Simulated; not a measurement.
# Zn8Se7As, r2SCAN: a self-consistent calculation at fixed positions

Program: an electronic-structure code (development build), plane waves with its own PAW datasets. The cell is a crystal's, with a point defect. It was generated, and needn't be a real material.

## Input

Lengths are in Å, energies in eV and positions fractional. Keys for the starting density, mixing and convergence are left out.

```yaml
crystal:
  lattice:
    - [0.0, 5.70207589, 5.70207589]
    - [5.70207589, 0.0, 5.70207589]
    - [5.70207589, 5.70207589, 0.0]
  atoms:
    - { symbol: Zn, position: [0.0, 0.0, 0.0] }
    - { symbol: Zn, position: [0.0, 0.0, 0.5] }
    - { symbol: Zn, position: [0.0, 0.5, 0.0] }
    - { symbol: Zn, position: [0.009840535, 0.496719822, 0.496719822] }
    - { symbol: Zn, position: [0.5, 0.0, 0.0] }
    - { symbol: Zn, position: [0.496719822, 0.009840535, 0.496719822] }
    - { symbol: Zn, position: [0.496719822, 0.496719822, 0.009840535] }
    - { symbol: Zn, position: [0.496719822, 0.496719822, 0.496719822] }
    - { symbol: Se, position: [0.125, 0.125, 0.125] }
    - { symbol: Se, position: [0.125, 0.125, 0.625] }
    - { symbol: Se, position: [0.125, 0.625, 0.125] }
    - { symbol: Se, position: [0.125, 0.625, 0.625] }
    - { symbol: Se, position: [0.625, 0.125, 0.125] }
    - { symbol: Se, position: [0.625, 0.125, 0.625] }
    - { symbol: Se, position: [0.625, 0.625, 0.125] }
    - { symbol: As, position: [0.625, 0.625, 0.625], spin: 1.0 }
kpoints:
  mp_grid: { grid: [3, 3, 3], shift: [0.0, 0.0, 0.0] }
magnetization:
  spin_polarized: true
scf:
  occupations: { method: fermi_dirac, width: 0.0576 }
hamiltonian:
  pseudopotentials: { kind: paw }
  xc: r2scan
basis:
  ecutwfc: 500
```

## Result

- Free energy: -69828.1213 eV per cell, -4364.2576 eV per atom (its zero depends on the PAW datasets)
- Energy extrapolated to zero smearing: -69828.0921 eV per cell
- Valence electrons: 223
- k-points at the start of the run: 4
- Spin: collinear

Electrons near each atom are the smooth valence density's integral over a sphere (radii in Å: Zn 1.40, Se 1.40, As 1.40). The spheres may overlap, only waves up to 11 Å⁻¹ are summed, and the values aren't ionic charges. The spin moments are the program's own, from other spheres that don't overlap.

| Atom | Electrons | Spin moment, μB |
|---|---|---|
| Zn 1 | 11.27 | 0.00 |
| Zn 2 | 11.27 | 0.00 |
| Zn 3 | 11.27 | 0.00 |
| Zn 4 | 11.31 | 0.01 |
| Zn 5 | 11.27 | 0.00 |
| Zn 6 | 11.31 | 0.01 |
| Zn 7 | 11.31 | 0.01 |
| Zn 8 | 11.31 | 0.01 |
| Se 9 | 15.18 | 0.00 |
| Se 10 | 15.18 | 0.01 |
| Se 11 | 15.18 | 0.01 |
| Se 12 | 15.18 | 0.01 |
| Se 13 | 15.18 | 0.01 |
| Se 14 | 15.18 | 0.01 |
| Se 15 | 15.18 | 0.01 |
| As 16 | 14.06 | 0.11 |

Long-wave Fourier components of the smooth valence density, as its integral over the cell times exp(-iG·r), in electrons:

| h k l | d, Å | Re | Im |
|---|---|---|---|
| 0 0 1 | 6.584 | 0.61 | -1.98 |
| 0 1 0 | 6.584 | 0.61 | -1.98 |
| 1 0 0 | 6.584 | 0.61 | -1.98 |
| 1 1 1 | 6.584 | -0.61 | -1.98 |
| 0 1 1 | 5.702 | 0.00 | 2.61 |
| 1 0 1 | 5.702 | 0.00 | 2.61 |
| 1 1 0 | 5.702 | 0.00 | 2.61 |
| 0 1 -1 | 4.032 | -0.85 | 0.00 |
| 1 0 -1 | 4.032 | -0.85 | 0.00 |
| 1 1 2 | 4.032 | 0.85 | 0.00 |
| 1 2 1 | 4.032 | 0.85 | 0.00 |
| 1 -1 0 | 4.032 | -0.85 | 0.00 |
| 2 1 1 | 4.032 | 0.85 | 0.00 |
| 0 1 2 | 3.438 | -0.57 | -1.00 |

This state isn't known to be the ground state.
